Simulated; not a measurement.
# P8Cs2Cu2, r2SCAN: a self-consistent calculation at fixed positions

Program: an electronic-structure code (development build), plane waves with its own PAW datasets. The cell is a known structure type with other elements put in, at an estimated volume. It was generated, and needn't be a real material.

## Input

Lengths are in Å, energies in eV and positions fractional. Keys for the starting density, mixing and convergence are left out.

```yaml
crystal:
  lattice:
    - [5.039092, 0.0, 0.0]
    - [2.519546, -7.864856, 0.0]
    - [0.0, 0.0, -6.24933]
  atoms:
    - { symbol: P, position: [0.9321, 0.1358, 0.965] }
    - { symbol: P, position: [0.0679, 0.8642, 0.465] }
    - { symbol: P, position: [0.4812, 0.0376, 0.6635] }
    - { symbol: P, position: [0.5188, 0.9624, 0.1635] }
    - { symbol: P, position: [0.302, 0.396, 0.7573] }
    - { symbol: P, position: [0.698, 0.604, 0.2573] }
    - { symbol: P, position: [0.3291, 0.3418, 0.245] }
    - { symbol: P, position: [0.6709, 0.6582, 0.745] }
    - { symbol: Cs, position: [0.137, 0.726, 0.0] }
    - { symbol: Cs, position: [0.863, 0.274, 0.5] }
    - { symbol: Cu, position: [0.4074, 0.1852, 0.9761] }
    - { symbol: Cu, position: [0.5926, 0.8148, 0.4761] }
kpoints:
  mp_grid: { grid: [4, 3, 3], shift: [0.5, 0.5, 0.0] }
magnetization:
  spin_polarized: false
scf:
  occupations: { method: fermi_dirac }
  lower_state_search: "off"
hamiltonian:
  pseudopotentials: { kind: paw }
  xc: r2scan
basis:
  ecutwfc: 500
```

## Result

- Free energy: -30695.5993 eV per cell, -2557.9666 eV per atom (its zero depends on the PAW datasets)
- Energy extrapolated to zero smearing: -30695.4572 eV per cell
- Valence electrons: 96
- k-points at the start of the run: 12
- Spin: not polarised

Electrons near each atom are the smooth valence density's integral over a sphere (radii in Å: P 1.39, Cs 1.40, Cu 1.40). The spheres may overlap, only waves up to 11 Å⁻¹ are summed, and the values aren't ionic charges.

| Atom | Electrons |
|---|---|
| P 1 | 4.06 |
| P 2 | 4.06 |
| P 3 | 4.43 |
| P 4 | 4.43 |
| P 5 | 4.28 |
| P 6 | 4.28 |
| P 7 | 4.33 |
| P 8 | 4.33 |
| Cs 9 | 6.81 |
| Cs 10 | 6.81 |
| Cu 11 | 19.51 |
| Cu 12 | 19.51 |

Long-wave Fourier components of the smooth valence density, as its integral over the cell times exp(-iG·r), in electrons:

| h k l | d, Å | Re | Im |
|---|---|---|---|
| 0 1 0 | 7.865 | 14.5 | 0.00 |
| 0 1 1 | 4.893 | 5.56 | -23.9 |
| 0 1 -1 | 4.893 | -5.56 | -23.9 |
| 1 0 0 | 4.799 | -26.6 | 0.00 |
| 1 1 0 | 4.799 | -26.6 | 0.00 |
| 0 2 0 | 3.932 | -27.4 | 0.00 |
| 1 0 1 | 3.806 | 3.03 | -21.8 |
| 1 0 -1 | 3.806 | -3.03 | -21.8 |
| 1 1 1 | 3.806 | -3.03 | 21.8 |
| 1 1 -1 | 3.806 | 3.03 | 21.8 |
| 1 2 0 | 3.633 | 4.19 | 0.00 |
| 1 -1 0 | 3.633 | 4.20 | 0.00 |
| 0 2 1 | 3.328 | 5.60 | -26.5 |
| 0 2 -1 | 3.328 | -5.60 | -26.5 |

This state isn't known to be the ground state.
